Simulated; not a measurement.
# Sb2CaC2O8, PBE: a self-consistent calculation at fixed positions

Program: an electronic-structure code (development build), plane waves with its own PAW datasets. The cell is a known structure type with other elements put in, at an estimated volume. It was generated, and needn't be a real material.

## Input

Lengths are in Å, energies in eV and positions fractional. Keys for the starting density, mixing and convergence are left out.

```yaml
crystal:
  lattice:
    - [0.0, 3.707085, 0.0]
    - [3.705808, 0.0, 0.0]
    - [1.852904, 1.853543, -10.669828]
  atoms:
    - { symbol: Sb, position: [0.69085, 0.69085, 0.6183] }
    - { symbol: Sb, position: [0.30915, 0.30915, 0.3817] }
    - { symbol: Ca, position: [0.5, 0.5, 0.0] }
    - { symbol: C, position: [0.9107, 0.9107, 0.1786] }
    - { symbol: C, position: [0.0893, 0.0893, 0.8214] }
    - { symbol: O, position: [0.2558, 0.7558, 0.4884] }
    - { symbol: O, position: [0.7442, 0.2442, 0.5116] }
    - { symbol: O, position: [0.6449, 0.9379, 0.1242] }
    - { symbol: O, position: [0.2309, 0.9379, 0.1242] }
    - { symbol: O, position: [0.3551, 0.0621, 0.8758] }
    - { symbol: O, position: [0.7691, 0.0621, 0.8758] }
    - { symbol: O, position: [0.8498, 0.8498, 0.3004] }
    - { symbol: O, position: [0.1502, 0.1502, 0.6996] }
kpoints:
  mp_grid: { grid: [5, 5, 2], shift: [0.0, 0.0, 0.0] }
magnetization:
  spin_polarized: false
scf:
  occupations: { method: fermi_dirac, width: 0.0159 }
  lower_state_search: "off"
hamiltonian:
  pseudopotentials: { kind: paw }
  xc: pbe
basis:
  ecutwfc: 420
```

## Result

- Free energy: -19815.0463 eV per cell, -1524.2343 eV per atom (its zero depends on the PAW datasets)
- Energy extrapolated to zero smearing: -19815.0444 eV per cell
- Valence electrons: 96
- k-points at the start of the run: 26
- Spin: not polarised

Electrons near each atom are the smooth valence density's integral over a sphere (radii in Å: Sb 1.40, Ca 1.40, C 1.06, O 0.95). The spheres may overlap, only waves up to 11 Å⁻¹ are summed, and the values aren't ionic charges.

| Atom | Electrons |
|---|---|
| Sb 1 | 12.92 |
| Sb 2 | 12.92 |
| Ca 3 | 8.59 |
| C 4 | 6.43 |
| C 5 | 6.43 |
| O 6 | 5.69 |
| O 7 | 5.69 |
| O 8 | 6.20 |
| O 9 | 6.20 |
| O 10 | 6.20 |
| O 11 | 6.20 |
| O 12 | 5.92 |
| O 13 | 5.92 |

Long-wave Fourier components of the smooth valence density, as its integral over the cell times exp(-iG·r), in electrons:

| h k l | d, Å | Re | Im |
|---|---|---|---|
| 0 0 1 | 10.670 | -6.93 | 0.00 |
| 0 0 2 | 5.335 | 8.23 | 0.00 |
| 1 0 0 | 3.652 | -9.04 | 0.00 |
| 1 0 1 | 3.652 | -9.04 | 0.00 |
| 0 1 0 | 3.651 | 14.9 | 0.00 |
| 0 1 1 | 3.651 | 14.9 | 0.00 |
| 0 0 3 | 3.557 | -1.00 | 0.00 |
| 1 0 2 | 3.287 | 0.51 | 0.00 |
| 1 0 -1 | 3.287 | 0.51 | 0.00 |
| 0 1 2 | 3.287 | 7.82 | 0.00 |
| 0 1 -1 | 3.287 | 7.82 | 0.00 |
| 1 0 3 | 2.799 | -24.6 | 0.00 |
| 1 0 -2 | 2.799 | -24.6 | 0.00 |
| 0 1 3 | 2.798 | -29.3 | 0.00 |

This state isn't known to be the ground state.
